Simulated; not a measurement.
# I6PdB2, a composed functional: a self-consistent calculation at fixed positions

Program: an electronic-structure code (development build), plane waves with its own PAW datasets. The cell is a known structure type with other elements put in, at an estimated volume. It was generated, and needn't be a real material.

## Input

Lengths are in Å, energies in eV and positions fractional. Keys for the starting density, mixing and convergence are left out.

```yaml
crystal:
  lattice:
    - [0.0, 5.167972, 5.167972]
    - [5.167972, 0.0, 5.167972]
    - [5.167972, 5.167972, 0.0]
  atoms:
    - { symbol: I, position: [0.762, 0.238, 0.238] }
    - { symbol: I, position: [0.238, 0.762, 0.238] }
    - { symbol: I, position: [0.238, 0.762, 0.762] }
    - { symbol: I, position: [0.762, 0.238, 0.762] }
    - { symbol: I, position: [0.238, 0.238, 0.762] }
    - { symbol: I, position: [0.762, 0.762, 0.238] }
    - { symbol: Pd, position: [0.0, 0.0, 0.0] }
    - { symbol: B, position: [0.25, 0.25, 0.25] }
    - { symbol: B, position: [0.75, 0.75, 0.75] }
kpoints:
  mp_grid: { grid: [2, 2, 2], shift: [0, 0, 0] }
magnetization:
  spin_polarized: false
scf:
  occupations: { method: fermi_dirac }
hamiltonian:
  pseudopotentials: { kind: paw }
  xc:
    exchange: hjs_pbesol
    correlation: pbesol
    exx: { coeff: 0.296, omega: 0.16 }
basis:
  ecutwfc: 420
```

## Result

The hybrid ran on the mesh above. Its free energy and density were then corrected to a 3×3×3 mesh, by adding the change that a PBEsol run showed between the two meshes.

- Free energy: -52009.1304 eV per cell, -5778.7923 eV per atom (its zero depends on the PAW datasets)
- Valence electrons: 126
- k-points at the start of the run: 3
- Spin: not polarised

Electrons near each atom are the smooth valence density's integral over a sphere (radii in Å: I 1.40, Pd 1.40, B 1.15). The spheres may overlap, only waves up to 11 Å⁻¹ are summed, and the values aren't ionic charges.

| Atom | Electrons |
|---|---|
| I 1 | 15.19 |
| I 2 | 15.19 |
| I 3 | 15.19 |
| I 4 | 15.19 |
| I 5 | 15.19 |
| I 6 | 15.19 |
| Pd 7 | 18.04 |
| B 8 | 1.65 |
| B 9 | 1.65 |

Long-wave Fourier components of the smooth valence density, as its integral over the cell times exp(-iG·r), in electrons:

| h k l | d, Å | Re | Im |
|---|---|---|---|
| 0 0 1 | 5.968 | 22.5 | 0.00 |
| 0 1 0 | 5.968 | 22.5 | 0.00 |
| 1 0 0 | 5.968 | 22.5 | 0.00 |
| 1 1 1 | 5.968 | 22.5 | 0.00 |
| 0 1 1 | 5.168 | 39.3 | 0.00 |
| 1 0 1 | 5.168 | 39.3 | 0.00 |
| 1 1 0 | 5.168 | 39.3 | 0.00 |
| 0 1 -1 | 3.654 | -7.39 | 0.00 |
| 1 0 -1 | 3.654 | -7.39 | 0.00 |
| 1 1 2 | 3.654 | -7.39 | 0.00 |
| 1 2 1 | 3.654 | -7.39 | 0.00 |
| 1 -1 0 | 3.654 | -7.39 | 0.00 |
| 2 1 1 | 3.654 | -7.39 | 0.00 |
| 0 1 2 | 3.116 | 10.4 | 0.00 |

This state isn't known to be the ground state.
